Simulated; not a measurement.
# MgGaNi3, PBEsol: a self-consistent calculation at fixed positions

Program: an electronic-structure code (development build), plane waves with its own PAW datasets. The cell is a known structure type with other elements put in, at an estimated volume. It was generated, and needn't be a real material.

## Input

Lengths are in Å, energies in eV and positions fractional. Keys for the starting density, mixing and convergence are left out.

```yaml
crystal:
  lattice:
    - [4.095531, 0.0, 0.0]
    - [0.0, 4.095531, 0.0]
    - [0.0, 0.0, 4.095531]
  atoms:
    - { symbol: Mg, position: [0.0, 0.0, 0.0] }
    - { symbol: Ga, position: [0.5, 0.5, 0.5] }
    - { symbol: Ni, position: [0.0, 0.5, 0.5] }
    - { symbol: Ni, position: [0.5, 0.0, 0.5] }
    - { symbol: Ni, position: [0.5, 0.5, 0.0] }
kpoints:
  mp_grid: { grid: [5, 5, 5], shift: [0.5, 0.5, 0.5] }
magnetization:
  spin_polarized: false
scf:
  occupations: { method: fermi_dirac }
  lower_state_search: "off"
hamiltonian:
  pseudopotentials: { kind: paw }
  xc: pbesol
basis:
  ecutwfc: 420
```

## Result

- Free energy: -23067.5654 eV per cell, -4613.5131 eV per atom (its zero depends on the PAW datasets)
- Energy extrapolated to zero smearing: -23067.5107 eV per cell
- Valence electrons: 77
- k-points at the start of the run: 10
- Spin: not polarised

Electrons near each atom are the smooth valence density's integral over a sphere (radii in Å: Mg 1.40, Ga 1.40, Ni 1.38). The spheres may overlap, only waves up to 11 Å⁻¹ are summed, and the values aren't ionic charges.

| Atom | Electrons |
|---|---|
| Mg 1 | 8.84 |
| Ga 2 | 14.12 |
| Ni 3 | 17.97 |
| Ni 4 | 17.97 |
| Ni 5 | 17.97 |

Long-wave Fourier components of the smooth valence density, as its integral over the cell times exp(-iG·r), in electrons:

| h k l | d, Å | Re | Im |
|---|---|---|---|
| 0 0 1 | 4.096 | -17.8 | 0.00 |
| 0 1 0 | 4.096 | -17.8 | 0.00 |
| 1 0 0 | 4.096 | -17.8 | 0.00 |
| 0 1 1 | 2.896 | 2.48 | 0.00 |
| 0 1 -1 | 2.896 | 2.48 | 0.00 |
| 1 0 1 | 2.896 | 2.48 | 0.00 |
| 1 0 -1 | 2.896 | 2.48 | 0.00 |
| 1 1 0 | 2.896 | 2.48 | 0.00 |
| 1 -1 0 | 2.896 | 2.48 | 0.00 |
| 1 1 1 | 2.365 | 34.0 | 0.00 |
| 1 1 -1 | 2.365 | 34.0 | 0.00 |
| 1 -1 1 | 2.365 | 34.0 | 0.00 |
| 1 -1 -1 | 2.365 | 34.0 | 0.00 |
| 0 0 2 | 2.048 | 44.9 | 0.00 |

This state isn't known to be the ground state.
